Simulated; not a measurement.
# NaO2Ni, revPBE with spin-orbit coupling: a self-consistent calculation at fixed positions

Program: an electronic-structure code (development build), plane waves with its own PAW datasets. The cell is a known structure type with other elements put in, then strained and with its atoms displaced. It was generated, and needn't be a real material.

## Input

Lengths are in Å, energies in eV and positions fractional. Keys for the starting density, mixing and convergence are left out.

```yaml
crystal:
  lattice:
    - [3.11348, -0.037993, -0.012027]
    - [-1.589643, 2.577519, 0.029841]
    - [0.001836, -1.659698, 4.99486]
  atoms:
    - { symbol: Na, position: [0.011787, 0.007661, 0.010136] }
    - { symbol: O, position: [0.247259, 0.475139, 0.700049] }
    - { symbol: O, position: [0.766761, 0.534804, 0.297259] }
    - { symbol: Ni, position: [0.511279, 0.993854, 0.506928], spin: 2, spin_axis: [0.00035, -0.31533, 0.94898] }
kpoints:
  mp_grid: { grid: [7, 7, 4], shift: [0.5, 0.0, 0.0] }
magnetization:
  noncollinear: true
  spin_orbit: true
scf:
  occupations: { method: fermi_dirac }
hamiltonian:
  pseudopotentials: { kind: paw_fr }
  xc: revpbe
basis:
  ecutwfc: 420
```

## Result

- Free energy: -8468.6839 eV per cell, -2117.1710 eV per atom (its zero depends on the PAW datasets)
- Energy extrapolated to zero smearing: -8468.6516 eV per cell
- Valence electrons: 39
- k-points at the start of the run: 196
- Spin: spinor wavefunctions
- Total spin moment of the cell: about (0.0, -0.3, 0.9) μB

Electrons near each atom are the smooth valence density's integral over a sphere (radii in Å: Na 1.40, O 0.95, Ni 1.38). The spheres may overlap, only waves up to 11 Å⁻¹ are summed, and the values aren't ionic charges. The spin moments are the program's own, under a smooth weight round each atom that overlaps its neighbours', so an atom can show some of a neighbour's spin and they needn't add up to the total.

| Atom | Electrons | Spin moment (x, y, z), μB |
|---|---|---|
| Na 1 | 8.64 | 0.00, -0.01, 0.02 |
| O 2 | 5.64 | 0.00, -0.05, 0.16 |
| O 3 | 5.63 | 0.00, -0.05, 0.15 |
| Ni 4 | 18.04 | 0.00, -0.24, 0.73 |

Long-wave Fourier components of the smooth valence density, as its integral over the cell times exp(-iG·r), in electrons:

| h k l | d, Å | Re | Im |
|---|---|---|---|
| 0 0 1 | 5.010 | -11.4 | 0.15 |
| 1 -1 0 | 2.654 | -5.22 | 1.20 |
| 1 0 0 | 2.592 | -5.73 | 0.40 |
| 1 -1 1 | 2.519 | 10.5 | -2.40 |
| 0 1 -1 | 2.514 | -5.16 | -0.94 |
| 0 0 2 | 2.505 | 11.9 | -1.95 |
| 1 0 -1 | 2.480 | 10.8 | 0.00 |
| 0 1 0 | 2.435 | 10.6 | 0.41 |
| 1 -1 -1 | 2.204 | 23.1 | -0.66 |
| 1 0 1 | 2.158 | 22.8 | -2.26 |
| 0 1 -2 | 2.096 | 22.1 | 1.52 |
| 1 -1 2 | 1.988 | -2.24 | 1.25 |
| 1 0 -2 | 1.976 | -2.05 | -0.07 |
| 0 1 1 | 1.966 | -2.35 | -0.60 |

This state isn't known to be the ground state.
